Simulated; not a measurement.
# Ba2Ti2O6, PBE +U: a self-consistent calculation at fixed positions

Program: an electronic-structure code (development build), plane waves with its own PAW datasets. The cell matches entry 9016638 of the Crystallography Open Database, at 1.034 times its volume per atom.

## Input

Lengths are in Å, energies in eV and positions fractional. Keys for the starting density, mixing and convergence are left out.

```yaml
crystal:
  lattice:
    - [-4.03236574, -2.86954893, 2.8771335]
    - [-4.03236574, 2.86954893, -2.8771335]
    - [0.0, 2.86954893, 2.8771335]
  atoms:
    - { symbol: Ba, position: [0.0, 0.0, 0.0] }
    - { symbol: Ba, position: [0.5, 0.5, 0.0] }
    - { symbol: Ti, position: [0.00845, 0.49155, 0.5169] }
    - { symbol: Ti, position: [0.50845, 0.99155, 0.5169] }
    - { symbol: O, position: [0.2005, 0.7995, 0.401] }
    - { symbol: O, position: [0.7005, 0.2995, 0.401] }
    - { symbol: O, position: [0.2463, 0.2537, 0.5046] }
    - { symbol: O, position: [0.7463, 0.7537, 0.5046] }
    - { symbol: O, position: [0.0023, 0.4977, 0.9926] }
    - { symbol: O, position: [0.5023, 0.9977, 0.9926] }
kpoints:
  mp_grid: { grid: [3, 3, 5], shift: [0.5, 0.5, 0.0] }
magnetization:
  spin_polarized: true
scf:
  occupations: { method: fermi_dirac, width: 0.0521 }
hamiltonian:
  pseudopotentials: { kind: paw }
  xc: pbe
  hubbard:
    projectors: all-electron-ortho-atomic
    sites: [{ species: Ti, l: d, u: 4.72, j: 0.76 }]
basis:
  ecutwfc: 420
```

## Result

- Free energy: -20310.3757 eV per cell, -2031.0376 eV per atom (its zero depends on the PAW datasets)
- Energy extrapolated to zero smearing: -20310.3757 eV per cell
- Valence electrons: 80
- k-points at the start of the run: 16
- Spin: collinear, with every site's spin moment under 0.01 μB

Electrons near each atom are the smooth valence density's integral over a sphere (radii in Å: Ba 1.40, Ti 1.40, O 0.95). The spheres may overlap, only waves up to 11 Å⁻¹ are summed, and the values aren't ionic charges.

| Atom | Electrons |
|---|---|
| Ba 1 | 7.50 |
| Ba 2 | 7.50 |
| Ti 3 | 11.31 |
| Ti 4 | 11.31 |
| O 5 | 5.69 |
| O 6 | 5.69 |
| O 7 | 5.70 |
| O 8 | 5.70 |
| O 9 | 5.70 |
| O 10 | 5.70 |

Long-wave Fourier components of the smooth valence density, as its integral over the cell times exp(-iG·r), in electrons:

| h k l | d, Å | Re | Im |
|---|---|---|---|
| 0 0 1 | 4.064 | -14.8 | -3.45 |
| 1 -1 0 | 4.064 | -14.8 | -3.45 |
| 1 1 0 | 4.032 | -16.9 | 0.00 |
| 1 -1 1 | 2.877 | 4.96 | 5.17 |
| 1 -1 -1 | 2.869 | 11.2 | 0.00 |
| 0 2 0 | 2.862 | 12.7 | 7.28 |
| 1 1 1 | 2.862 | 12.7 | -7.28 |
| 1 1 -1 | 2.862 | 12.7 | 7.28 |
| 2 0 0 | 2.862 | 12.7 | -7.28 |
| 0 2 -1 | 2.342 | 9.77 | -9.81 |
| 2 0 1 | 2.342 | 9.77 | 9.81 |
| 0 2 1 | 2.338 | 14.4 | 0.00 |
| 2 0 -1 | 2.338 | 14.4 | 0.00 |
| 0 0 2 | 2.032 | 25.9 | 4.14 |

This state isn't known to be the ground state.
